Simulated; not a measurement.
# Sn2S2Co3, PBE +U: a self-consistent calculation at fixed positions

Program: an electronic-structure code (development build), plane waves with its own PAW datasets. The cell is a known structure type with other elements put in, at an estimated volume. It was generated, and needn't be a real material.

## Input

Lengths are in Å, energies in eV and positions fractional. Keys for the starting density, mixing and convergence are left out.

```yaml
crystal:
  lattice:
    - [5.405819, 0.0, 0.0]
    - [2.647161, 4.713326, 0.0]
    - [2.647161, 1.549351, 4.451397]
  atoms:
    - { symbol: Sn, position: [0.5, 0.5, 0.5] }
    - { symbol: S, position: [0.215, 0.215, 0.215] }
    - { symbol: S, position: [0.785, 0.785, 0.785] }
    - { symbol: Sn, position: [0.0, 0.0, 0.0] }
    - { symbol: Co, position: [0.0, 0.5, 0.5] }
    - { symbol: Co, position: [0.5, 0.0, 0.5] }
    - { symbol: Co, position: [0.5, 0.5, 0.0] }
kpoints:
  mp_grid: { grid: [4, 4, 4], shift: [0.5, 0.5, 0.5] }
magnetization:
  spin_polarized: true
scf:
  occupations: { method: fermi_dirac, width: 0.0691 }
hamiltonian:
  pseudopotentials: { kind: paw }
  xc: pbe
  hubbard:
    projectors: all-electron-ortho-atomic
    sites: [{ species: Co, l: d, u_eff: 4.66 }]
    double_counting: amf
basis:
  ecutwfc: 420
```

## Result

- Free energy: -29235.7435 eV per cell, -4176.5348 eV per atom (its zero depends on the PAW datasets)
- Energy extrapolated to zero smearing: -29235.7332 eV per cell
- Valence electrons: 91
- k-points at the start of the run: 32 (the crystal's symmetry wasn't imposed)
- Spin: collinear
- Total spin moment of the cell: about 1.1 μB

Electrons near each atom are the smooth valence density's integral over a sphere (radii in Å: Sn 1.40, S 1.32, Co 1.39). The spheres may overlap, only waves up to 11 Å⁻¹ are summed, and the values aren't ionic charges. The spin moments are the program's own, from other spheres that don't overlap.

| Atom | Electrons | Spin moment, μB |
|---|---|---|
| Sn 1 | 12.29 | -0.04 |
| S 2 | 5.57 | 0.06 |
| S 3 | 5.57 | 0.06 |
| Sn 4 | 12.32 | 0.05 |
| Co 5 | 16.96 | 0.24 |
| Co 6 | 16.96 | 0.24 |
| Co 7 | 16.96 | 0.24 |

Long-wave Fourier components of the smooth valence density, as its integral over the cell times exp(-iG·r), in electrons:

| h k l | d, Å | Re | Im |
|---|---|---|---|
| 0 1 0 | 4.451 | -12.8 | 0.00 |
| 0 0 1 | 4.451 | -12.8 | 0.00 |
| 1 0 0 | 4.451 | -12.8 | 0.00 |
| 1 1 1 | 4.391 | 38.8 | 0.00 |
| 1 1 0 | 3.842 | -1.08 | 0.00 |
| 1 0 1 | 3.842 | -1.08 | 0.00 |
| 0 1 1 | 3.842 | -1.08 | 0.00 |
| 0 1 -1 | 2.731 | 7.24 | 0.00 |
| 1 -1 0 | 2.731 | 7.24 | 0.00 |
| 1 0 -1 | 2.731 | 7.24 | 0.00 |
| 1 2 1 | 2.703 | 5.64 | 0.00 |
| 1 1 2 | 2.703 | 5.64 | 0.00 |
| 2 1 1 | 2.703 | 5.64 | 0.00 |
| 1 -1 1 | 2.328 | 32.9 | 0.00 |

This state isn't known to be the ground state.
